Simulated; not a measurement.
# RhO3Y, r2SCAN +U: a self-consistent calculation at fixed positions

Program: an electronic-structure code (development build), plane waves with its own PAW datasets. The cell is a known structure type with other elements put in, at an estimated volume. It was generated, and needn't be a real material.

## Input

Lengths are in Å, energies in eV and positions fractional. Keys for the starting density, mixing and convergence are left out.

```yaml
crystal:
  lattice:
    - [4.04029568, 0.0, 0.0]
    - [0.0, 4.04029568, 0.0]
    - [0.0, 0.0, 4.04029568]
  atoms:
    - { symbol: Rh, position: [0.0, 0.0, 0.0], spin: 4.0 }
    - { symbol: O, position: [0.5, 0.0, 0.0] }
    - { symbol: O, position: [0.0, 0.5, 0.0] }
    - { symbol: O, position: [0.0, 0.0, 0.5] }
    - { symbol: "Y", position: [0.5, 0.5, 0.5] }
kpoints:
  mp_grid: { grid: [5, 5, 5], shift: [0.0, 0.0, 0.0] }
magnetization:
  spin_polarized: true
scf:
  occupations: { method: gaussian, width: 0.063 }
hamiltonian:
  pseudopotentials: { kind: paw }
  xc: r2scan
  hubbard:
    projectors: all-electron-ortho-atomic
    sites: [{ species: Rh, l: d, u_eff: 3.96 }]
basis:
  ecutwfc: 500
```

## Result

- Free energy: -11980.0438 eV per cell, -2396.0088 eV per atom (its zero depends on the PAW datasets)
- Energy extrapolated to zero smearing: -11980.0438 eV per cell
- Valence electrons: 46
- k-points at the start of the run: 10
- Spin: collinear, with every site's spin moment under 0.01 μB

Electrons near each atom are the smooth valence density's integral over a sphere (radii in Å: Rh 1.40, O 0.95, Y 1.40). The spheres may overlap, only waves up to 11 Å⁻¹ are summed, and the values aren't ionic charges.

| Atom | Electrons |
|---|---|
| Rh 1 | 16.69 |
| O 2 | 5.69 |
| O 3 | 5.69 |
| O 4 | 5.69 |
| Y 5 | 8.41 |

Eigenvalues of the Hubbard occupation matrices (spin up; spin down):

- Rh 1 4d: 0.36 0.36 0.99 0.99 0.99; 0.36 0.36 0.99 0.99 0.99

Long-wave Fourier components of the smooth valence density, as the integral over the cell of the density times exp(-iG·r), in electrons:

| h k l | d, Å | Re | Im |
|---|---|---|---|
| 0 0 1 | 4.040 | 11.3 | 0.00 |
| 0 1 0 | 4.040 | 11.3 | 0.00 |
| 1 0 0 | 4.040 | 11.3 | 0.00 |
| 0 1 1 | 2.857 | 10.6 | 0.00 |
| 0 1 -1 | 2.857 | 10.6 | 0.00 |
| 1 0 1 | 2.857 | 10.6 | 0.00 |
| 1 0 -1 | 2.857 | 10.6 | 0.00 |
| 1 1 0 | 2.857 | 10.6 | 0.00 |
| 1 -1 0 | 2.857 | 10.6 | 0.00 |
| 1 1 1 | 2.333 | -6.39 | 0.00 |
| 1 1 -1 | 2.333 | -6.39 | 0.00 |
| 1 -1 1 | 2.333 | -6.39 | 0.00 |
| 1 -1 -1 | 2.333 | -6.39 | 0.00 |
| 0 0 2 | 2.020 | 18.8 | 0.00 |

This state isn't known to be the ground state.
